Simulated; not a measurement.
# MoCl6K2, PBE: a self-consistent calculation at fixed positions

Program: an electronic-structure code (development build), plane waves with its own PAW datasets. The cell matches entry 1535942 of the Crystallography Open Database, at 1.029 times its volume per atom.

## Input

Lengths are in Å, energies in eV and positions fractional. Keys for the starting density, mixing and convergence are left out.

```yaml
crystal:
  lattice:
    - [0.0, 4.9719, 4.9719]
    - [4.9719, 0.0, 4.9719]
    - [4.9719, 4.9719, 0.0]
  atoms:
    - { symbol: Mo, position: [0.0, 0.0, 0.0] }
    - { symbol: Cl, position: [0.765, 0.235, 0.235] }
    - { symbol: Cl, position: [0.235, 0.765, 0.235] }
    - { symbol: Cl, position: [0.235, 0.765, 0.765] }
    - { symbol: Cl, position: [0.765, 0.235, 0.765] }
    - { symbol: Cl, position: [0.235, 0.235, 0.765] }
    - { symbol: Cl, position: [0.765, 0.765, 0.235] }
    - { symbol: K, position: [0.25, 0.25, 0.25] }
    - { symbol: K, position: [0.75, 0.75, 0.75] }
kpoints:
  mp_grid: { grid: [3, 3, 3], shift: [0.0, 0.0, 0.0] }
magnetization:
  spin_polarized: false
scf:
  occupations: { method: fermi_dirac }
  lower_state_search: "off"
hamiltonian:
  pseudopotentials: { kind: paw }
  xc: pbe
basis:
  ecutwfc: 420
```

## Result

- Free energy: -14520.8654 eV per cell, -1613.4295 eV per atom (its zero depends on the PAW datasets)
- Energy extrapolated to zero smearing: -14520.7175 eV per cell
- Valence electrons: 74
- k-points at the start of the run: 4
- Spin: not polarised

Electrons near each atom are the smooth valence density's integral over a sphere (radii in Å: Mo 1.40, Cl 1.28, K 1.40). The spheres may overlap, only waves up to 11 Å⁻¹ are summed, and the values aren't ionic charges.

| Atom | Electrons |
|---|---|
| Mo 1 | 12.80 |
| Cl 2 | 6.26 |
| Cl 3 | 6.26 |
| Cl 4 | 6.26 |
| Cl 5 | 6.26 |
| Cl 6 | 6.26 |
| Cl 7 | 6.26 |
| K 8 | 7.78 |
| K 9 | 7.78 |

Long-wave Fourier components of the smooth valence density, as its integral over the cell times exp(-iG·r), in electrons:

| h k l | d, Å | Re | Im |
|---|---|---|---|
| 0 0 1 | 5.741 | 14.8 | 0.00 |
| 0 1 0 | 5.741 | 14.8 | 0.00 |
| 1 0 0 | 5.741 | 14.8 | 0.00 |
| 1 1 1 | 5.741 | 14.8 | 0.00 |
| 0 1 1 | 4.972 | 8.22 | 0.00 |
| 1 0 1 | 4.972 | 8.22 | 0.00 |
| 1 1 0 | 4.972 | 8.22 | 0.00 |
| 0 1 -1 | 3.516 | 11.9 | 0.00 |
| 1 0 -1 | 3.516 | 11.9 | 0.00 |
| 1 1 2 | 3.516 | 11.9 | 0.00 |
| 1 2 1 | 3.516 | 11.9 | 0.00 |
| 1 -1 0 | 3.516 | 11.9 | 0.00 |
| 2 1 1 | 3.516 | 11.9 | 0.00 |
| 0 1 2 | 2.998 | 6.94 | 0.00 |

This state isn't known to be the ground state.
